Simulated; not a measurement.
# CdNi3TePr4As4, a composed functional: a self-consistent calculation at fixed positions

Program: an electronic-structure code (development build), plane waves with its own PAW datasets. The cell is a stack of two films. It was generated, and needn't be a real material.

## Input

Lengths are in Å, energies in eV and positions fractional. Keys for the starting density, mixing and convergence are left out.

```yaml
crystal:
  lattice:
    - [4.250346, 0.172808, -0.033861]
    - [0.172808, 4.201991, -0.158521]
    - [-0.130733, -0.612028, 16.894626]
  atoms:
    - { symbol: Cd, position: [0.015234, 0.583268, 0.198724] }
    - { symbol: Ni, position: [0.503299, 0.578125, 0.061986] }
    - { symbol: Ni, position: [0.485174, 0.08539, 0.199439] }
    - { symbol: Ni, position: [0.0057, 0.082726, 0.064135] }
    - { symbol: Te, position: [0.506051, 0.08435, 0.065712] }
    - { symbol: Pr, position: [0.644381, 0.642644, 0.360252] }
    - { symbol: Pr, position: [0.119364, 0.140597, 0.543526] }
    - { symbol: Pr, position: [0.620255, 0.640659, 0.721415] }
    - { symbol: Pr, position: [0.14315, 0.117943, 0.89669] }
    - { symbol: As, position: [0.139408, 0.112143, 0.366282] }
    - { symbol: As, position: [0.654992, 0.630634, 0.545847] }
    - { symbol: As, position: [0.13144, 0.141372, 0.721732] }
    - { symbol: As, position: [0.634803, 0.631209, 0.898165] }
kpoints:
  mp_grid: { grid: [4, 4, 1], shift: [0.5, 0.5, 0.5] }
magnetization:
  spin_polarized: false
scf:
  occupations: { method: fermi_dirac }
  lower_state_search: standard
hamiltonian:
  pseudopotentials: { kind: paw }
  xc: { exchange: r2scan, correlation: pbe }
basis:
  ecutwfc: 500
```

## Result

- Free energy: -80045.2196 eV per cell, -6157.3246 eV per atom (its zero depends on the PAW datasets)
- Energy extrapolated to zero smearing: -80044.5655 eV per cell
- Valence electrons: 202
- k-points at the start of the run: 8
- Spin: not polarised

Electrons near each atom are the smooth valence density's integral over a sphere (radii in Å: Cd 1.40, Ni 1.38, Te 1.40, Pr 1.40, As 1.40). The spheres may overlap, only waves up to 11 Å⁻¹ are summed, and the values aren't ionic charges.

| Atom | Electrons |
|---|---|
| Cd 1 | 18.64 |
| Ni 2 | 18.30 |
| Ni 3 | 17.49 |
| Ni 4 | 18.31 |
| Te 5 | 15.39 |
| Pr 6 | 10.35 |
| Pr 7 | 10.36 |
| Pr 8 | 10.36 |
| Pr 9 | 10.38 |
| As 10 | 14.18 |
| As 11 | 14.29 |
| As 12 | 14.29 |
| As 13 | 14.23 |

Long-wave Fourier components of the smooth valence density, as its integral over the cell times exp(-iG·r), in electrons:

| h k l | d, Å | Re | Im |
|---|---|---|---|
| 0 0 1 | 16.859 | 31.9 | -25.4 |
| 0 0 2 | 8.429 | 6.45 | -29.8 |
| 0 0 3 | 5.620 | -3.58 | -17.2 |
| 1 0 0 | 4.239 | -10.0 | -1.80 |
| 0 0 4 | 4.215 | -4.86 | -12.3 |
| 0 1 0 | 4.183 | 10.6 | -4.89 |
| 0 1 -1 | 4.131 | 9.77 | 2.81 |
| 1 0 -1 | 4.122 | -10.1 | -2.30 |
| 1 0 1 | 4.101 | -18.9 | 2.19 |
| 0 1 1 | 3.993 | 2.98 | -9.92 |
| 0 1 -2 | 3.861 | 6.01 | 6.17 |
| 1 0 -2 | 3.804 | -12.5 | 2.86 |
| 1 0 2 | 3.771 | -11.9 | 17.8 |
| 0 1 2 | 3.643 | -5.41 | -1.18 |

This state isn't known to be the ground state.
